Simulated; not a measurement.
# Fe3Si, r2SCANh: a self-consistent calculation at fixed positions

Program: an electronic-structure code (development build), plane waves with its own PAW datasets. The cell is strained, with displaced atoms. It was generated, and needn't be a real material.

## Input

Lengths are in Å, energies in eV and positions fractional. Keys for the starting density, mixing and convergence are left out.

```yaml
crystal:
  lattice:
    - [-0.026442, 2.883783, 2.862691]
    - [2.853441, 0.000496, 2.835752]
    - [2.847956, 2.851359, 0.005981]
  atoms:
    - { symbol: Fe, position: [0.502404, 0.576115, 0.426344], spin: 4.0 }
    - { symbol: Fe, position: [0.292396, 0.247453, 0.140964], spin: 4.0 }
    - { symbol: Fe, position: [0.726787, 0.841812, 0.787897], spin: 4.0 }
    - { symbol: Si, position: [0.025571, 0.930195, 0.974902] }
kpoints:
  mp_grid: { grid: [5, 6, 6], shift: [0, 0, 0] }
magnetization:
  spin_polarized: true
scf:
  occupations: { method: fermi_dirac, width: 0.0211 }
hamiltonian:
  pseudopotentials: { kind: paw }
  xc: r2scanh
basis:
  ecutwfc: 500
```

## Result

- Free energy: -14091.7063 eV per cell, -3522.9266 eV per atom (its zero depends on the PAW datasets)
- Energy extrapolated to zero smearing: -14091.7062 eV per cell
- Valence electrons: 52
- k-points at the start of the run: 92
- Spin: collinear
- Total spin moment of the cell: about 7.6 μB

Electrons near each atom are the smooth valence density's integral over a sphere (radii in Å: Fe 1.40, Si 1.40). The spheres may overlap, only waves up to 11 Å⁻¹ are summed, and the values aren't ionic charges. The spin moments are the program's own, from other spheres that don't overlap.

| Atom | Electrons | Spin moment, μB |
|---|---|---|
| Fe 1 | 16.23 | 2.83 |
| Fe 2 | 16.34 | 2.59 |
| Fe 3 | 16.66 | 2.27 |
| Si 4 | 4.35 | -0.04 |

Long-wave Fourier components of the smooth valence density, as its integral over the cell times exp(-iG·r), in electrons:

| h k l | d, Å | Re | Im |
|---|---|---|---|
| 1 0 0 | 3.334 | -15.7 | 0.29 |
| 1 1 1 | 3.294 | -23.5 | 2.48 |
| 0 1 0 | 3.293 | -2.60 | 4.23 |
| 0 0 1 | 3.284 | 1.18 | -2.74 |
| 1 0 1 | 2.867 | -10.4 | 1.37 |
| 0 1 1 | 2.864 | -4.22 | 1.38 |
| 1 1 0 | 2.846 | -10.2 | 2.47 |
| 1 -1 0 | 2.038 | 22.2 | 7.07 |
| 2 1 1 | 2.031 | 24.2 | -3.20 |
| 1 0 -1 | 2.026 | 20.3 | -7.63 |
| 1 1 2 | 2.015 | 16.4 | 4.50 |
| 1 2 1 | 2.011 | 17.4 | -8.42 |
| 0 1 -1 | 2.008 | 19.4 | -14.7 |
| 2 0 1 | 1.740 | -7.52 | -3.07 |

This state isn't known to be the ground state.
